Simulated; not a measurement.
# Cd4N8Cl7Br, PBE: a self-consistent calculation at fixed positions

Program: an electronic-structure code (development build), plane waves with its own PAW datasets. The cell is a crystal's, with a point defect. It was generated, and needn't be a real material.

## Input

Lengths are in Å, energies in eV and positions fractional. Keys for the starting density, mixing and convergence are left out.

```yaml
crystal:
  lattice:
    - [8.56523, 8.318557, -0.009598]
    - [4.214265, -4.091842, 0.071708]
    - [-0.064787, 0.07309, -8.077722]
  atoms:
    - { symbol: Cd, position: [0.998243, 0.971396, 0.986458] }
    - { symbol: Cd, position: [0.00289, 0.990749, 0.501242] }
    - { symbol: Cd, position: [0.505824, 0.03648, 0.994737] }
    - { symbol: Cd, position: [0.502565, 0.022745, 0.500069] }
    - { symbol: "N", position: [0.125864, 0.761486, 0.005428] }
    - { symbol: "N", position: [0.120542, 0.728738, 0.506319] }
    - { symbol: "N", position: [0.641134, 0.781337, 0.991733] }
    - { symbol: "N", position: [0.637136, 0.735609, 0.494998] }
    - { symbol: "N", position: [0.385439, 0.262658, 0.998125] }
    - { symbol: "N", position: [0.374782, 0.237208, 0.480566] }
    - { symbol: "N", position: [0.856929, 0.254311, 0.007468] }
    - { symbol: "N", position: [0.873763, 0.239785, 0.505009] }
    - { symbol: Cl, position: [0.1038, 0.212152, 0.251076] }
    - { symbol: Cl, position: [0.118956, 0.230578, 0.753032] }
    - { symbol: Cl, position: [0.61662, 0.231033, 0.26502] }
    - { symbol: Cl, position: [0.608812, 0.212098, 0.752234] }
    - { symbol: Cl, position: [0.385487, 0.778304, 0.257973] }
    - { symbol: Cl, position: [0.378719, 0.772108, 0.751409] }
    - { symbol: Cl, position: [0.891233, 0.786458, 0.244047] }
    - { symbol: Br, position: [0.871114, 0.759217, 0.751919] }
kpoints:
  mp_grid: { grid: [2, 3, 3], shift: [0.5, 0.5, 0.0] }
magnetization:
  spin_polarized: false
scf:
  occupations: { method: fermi_dirac, width: 0.0236 }
  lower_state_search: "off"
hamiltonian:
  pseudopotentials: { kind: paw }
  xc: pbe
basis:
  ecutwfc: 420
```

## Result

- Free energy: -46383.2399 eV per cell, -2319.1620 eV per atom (its zero depends on the PAW datasets)
- Energy extrapolated to zero smearing: -46383.1633 eV per cell
- Valence electrons: 176
- k-points at the start of the run: 9
- Spin: not polarised

Electrons near each atom are the smooth valence density's integral over a sphere (radii in Å: Cd 1.40, N 1.02, Cl 1.28, Br 1.40). The spheres may overlap, only waves up to 11 Å⁻¹ are summed, and the values aren't ionic charges.

| Atom | Electrons |
|---|---|
| Cd 1 | 18.84 |
| Cd 2 | 18.82 |
| Cd 3 | 18.90 |
| Cd 4 | 18.81 |
| N 5 | 4.26 |
| N 6 | 4.19 |
| N 7 | 4.15 |
| N 8 | 4.10 |
| N 9 | 4.28 |
| N 10 | 4.25 |
| N 11 | 4.09 |
| N 12 | 4.18 |
| Cl 13 | 6.01 |
| Cl 14 | 6.00 |
| Cl 15 | 6.02 |
| Cl 16 | 6.07 |
| Cl 17 | 5.97 |
| Cl 18 | 5.98 |
| Cl 19 | 6.03 |
| Br 20 | 5.84 |

Long-wave Fourier components of the smooth valence density, as its integral over the cell times exp(-iG·r), in electrons:

| h k l | d, Å | Re | Im |
|---|---|---|---|
| 1 0 0 | 11.935 | 0.00 | 2.15 |
| 0 0 1 | 8.076 | -0.43 | 1.67 |
| 1 0 1 | 6.695 | 0.30 | 1.54 |
| 1 0 -1 | 6.682 | 0.02 | 1.13 |
| 2 0 0 | 5.967 | 74.1 | -2.22 |
| 0 1 0 | 5.870 | 77.1 | -2.68 |
| 1 1 0 | 5.330 | 0.44 | 12.4 |
| 1 -1 0 | 5.207 | -0.60 | -9.85 |
| 0 1 -1 | 4.804 | 0.86 | -0.01 |
| 2 0 1 | 4.804 | 0.11 | 0.50 |
| 2 0 -1 | 4.795 | -2.01 | 0.66 |
| 0 1 1 | 4.694 | -0.04 | 1.92 |
| 1 1 -1 | 4.492 | 0.30 | 6.28 |
| 1 -1 1 | 4.422 | -0.38 | -2.71 |

This state isn't known to be the ground state.
